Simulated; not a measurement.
# O8Be6Sr2, r2SCAN: a self-consistent calculation at fixed positions

Program: an electronic-structure code (development build), plane waves with its own PAW datasets. The cell is strained, with displaced atoms. It was generated, and needn't be a real material.

## Input

Lengths are in Å, energies in eV and positions fractional. Keys for the starting density, mixing and convergence are left out.

```yaml
crystal:
  lattice:
    - [4.644808, 0.082651, -0.079196]
    - [-2.250825, 3.949834, 0.108974]
    - [-0.153874, 0.155647, 9.066095]
  atoms:
    - { symbol: O, position: [0.638487, 0.376661, 0.260512] }
    - { symbol: O, position: [0.386889, 0.67897, 0.762126] }
    - { symbol: Be, position: [0.029871, 0.991179, 0.982252] }
    - { symbol: Be, position: [0.04048, 0.969907, 0.507854] }
    - { symbol: O, position: [0.650722, 0.951689, 0.992652] }
    - { symbol: O, position: [0.352022, 0.379816, 0.491383] }
    - { symbol: O, position: [0.980225, 0.620708, 0.990188] }
    - { symbol: O, position: [0.681033, 0.003987, 0.514432] }
    - { symbol: O, position: [0.32546, 0.348617, 0.022282] }
    - { symbol: O, position: [0.012989, 0.639975, 0.488921] }
    - { symbol: Sr, position: [0.297185, 0.626656, 0.253158] }
    - { symbol: Sr, position: [0.688625, 0.356641, 0.775769] }
    - { symbol: Be, position: [0.273705, 0.633707, 0.552265] }
    - { symbol: Be, position: [0.334986, 0.674335, 0.918225] }
    - { symbol: Be, position: [0.651818, 0.277697, 0.097673] }
    - { symbol: Be, position: [0.657301, 0.313268, 0.40338] }
kpoints:
  mp_grid: { grid: [5, 5, 2], shift: [0.0, 0.5, 0.0] }
magnetization:
  spin_polarized: false
scf:
  occupations: { method: methfessel_paxton, width: 0.1774 }
  lower_state_search: "off"
hamiltonian:
  pseudopotentials: { kind: paw }
  xc: r2scan
basis:
  ecutwfc: 500
```

## Result

- Free energy: -12239.1952 eV per cell, -764.9497 eV per atom (its zero depends on the PAW datasets)
- Energy extrapolated to zero smearing: -12239.1952 eV per cell
- Valence electrons: 80
- k-points at the start of the run: 26
- Spin: not polarised

Electrons near each atom are the smooth valence density's integral over a sphere (radii in Å: O 0.95, Be 1.31, Sr 1.40). The spheres may overlap, only waves up to 11 Å⁻¹ are summed, and the values aren't ionic charges.

| Atom | Electrons |
|---|---|
| O 1 | 5.99 |
| O 2 | 5.82 |
| Be 3 | 3.88 |
| Be 4 | 3.84 |
| O 5 | 5.86 |
| O 6 | 5.89 |
| O 7 | 5.87 |
| O 8 | 5.75 |
| O 9 | 5.85 |
| O 10 | 6.06 |
| Sr 11 | 8.14 |
| Sr 12 | 8.10 |
| Be 13 | 5.47 |
| Be 14 | 5.39 |
| Be 15 | 3.42 |
| Be 16 | 4.99 |

Long-wave Fourier components of the smooth valence density, as the integral over the cell of the density times exp(-iG·r), in electrons:

| h k l | d, Å | Re | Im |
|---|---|---|---|
| 0 0 1 | 9.058 | 1.13 | -0.72 |
| 0 0 2 | 4.529 | 12.7 | 4.42 |
| 1 0 0 | 4.076 | -12.1 | 0.22 |
| 0 1 0 | 3.987 | -18.0 | 1.90 |
| 1 -1 0 | 3.949 | -8.93 | 3.08 |
| 1 0 -1 | 3.735 | 3.07 | 1.37 |
| 1 0 1 | 3.700 | -4.52 | 0.14 |
| 0 1 1 | 3.698 | -1.80 | 3.61 |
| 1 -1 -1 | 3.684 | 2.37 | 1.83 |
| 0 1 -1 | 3.603 | 1.81 | -2.84 |
| 1 -1 1 | 3.558 | -1.32 | -2.14 |
| 1 0 -2 | 3.049 | 11.6 | -0.27 |
| 1 -1 -2 | 3.049 | 3.46 | 5.38 |
| 0 1 2 | 3.047 | 7.67 | -2.03 |

This state isn't known to be the ground state.
